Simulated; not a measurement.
# Br3NLi6, r2SCAN: a self-consistent calculation at fixed positions

Program: an electronic-structure code (development build), plane waves with its own PAW datasets. The cell is a known structure type with other elements put in, at an estimated volume. It was generated, and needn't be a real material.

## Input

Lengths are in Å, energies in eV and positions fractional. Keys for the starting density, mixing and convergence are left out.

```yaml
crystal:
  lattice:
    - [0.0, 4.41901, 4.41901]
    - [4.41901, 0.0, 4.41901]
    - [4.41901, 4.41901, 0.0]
  atoms:
    - { symbol: Br, position: [0.0, 0.0, 0.0] }
    - { symbol: Br, position: [0.25, 0.25, 0.25] }
    - { symbol: Br, position: [0.75, 0.75, 0.75] }
    - { symbol: "N", position: [0.5, 0.5, 0.5] }
    - { symbol: Li, position: [0.6779, 0.3221, 0.6779] }
    - { symbol: Li, position: [0.6779, 0.3221, 0.3221] }
    - { symbol: Li, position: [0.3221, 0.6779, 0.3221] }
    - { symbol: Li, position: [0.3221, 0.6779, 0.6779] }
    - { symbol: Li, position: [0.6779, 0.6779, 0.3221] }
    - { symbol: Li, position: [0.3221, 0.3221, 0.6779] }
kpoints:
  mp_grid: { grid: [4, 4, 4], shift: [0.0, 0.0, 0.0] }
magnetization:
  spin_polarized: false
scf:
  occupations: { method: fermi_dirac }
  lower_state_search: "off"
hamiltonian:
  pseudopotentials: { kind: paw }
  xc: r2scan
basis:
  ecutwfc: 500
```

## Result

- Free energy: -10001.7379 eV per cell, -1000.1738 eV per atom (its zero depends on the PAW datasets)
- Energy extrapolated to zero smearing: -10001.7379 eV per cell
- Valence electrons: 44
- k-points at the start of the run: 8
- Spin: not polarised

Electrons near each atom are the smooth valence density's integral over a sphere (radii in Å: Br 1.40, N 1.02, Li 1.40). The spheres may overlap, only waves up to 11 Å⁻¹ are summed, and the values aren't ionic charges.

| Atom | Electrons |
|---|---|
| Br 1 | 6.13 |
| Br 2 | 6.09 |
| Br 3 | 6.09 |
| N 4 | 5.46 |
| Li 5 | 4.02 |
| Li 6 | 4.02 |
| Li 7 | 4.02 |
| Li 8 | 4.02 |
| Li 9 | 4.02 |
| Li 10 | 4.02 |

Long-wave Fourier components of the smooth valence density, as its integral over the cell times exp(-iG·r), in electrons:

| h k l | d, Å | Re | Im |
|---|---|---|---|
| 0 0 1 | 5.103 | -5.80 | 0.00 |
| 0 1 0 | 5.103 | -5.80 | 0.00 |
| 1 0 0 | 5.103 | -5.80 | 0.00 |
| 1 1 1 | 5.103 | -5.80 | 0.00 |
| 0 1 1 | 4.419 | 6.16 | 0.00 |
| 1 0 1 | 4.419 | 6.16 | 0.00 |
| 1 1 0 | 4.419 | 6.16 | 0.00 |
| 0 1 -1 | 3.125 | 12.6 | 0.00 |
| 1 0 -1 | 3.125 | 12.6 | 0.00 |
| 1 1 2 | 3.125 | 12.6 | 0.00 |
| 1 2 1 | 3.125 | 12.6 | 0.00 |
| 1 -1 0 | 3.125 | 12.6 | 0.00 |
| 2 1 1 | 3.125 | 12.6 | 0.00 |
| 0 1 2 | 2.665 | -0.92 | 0.00 |

This state isn't known to be the ground state.
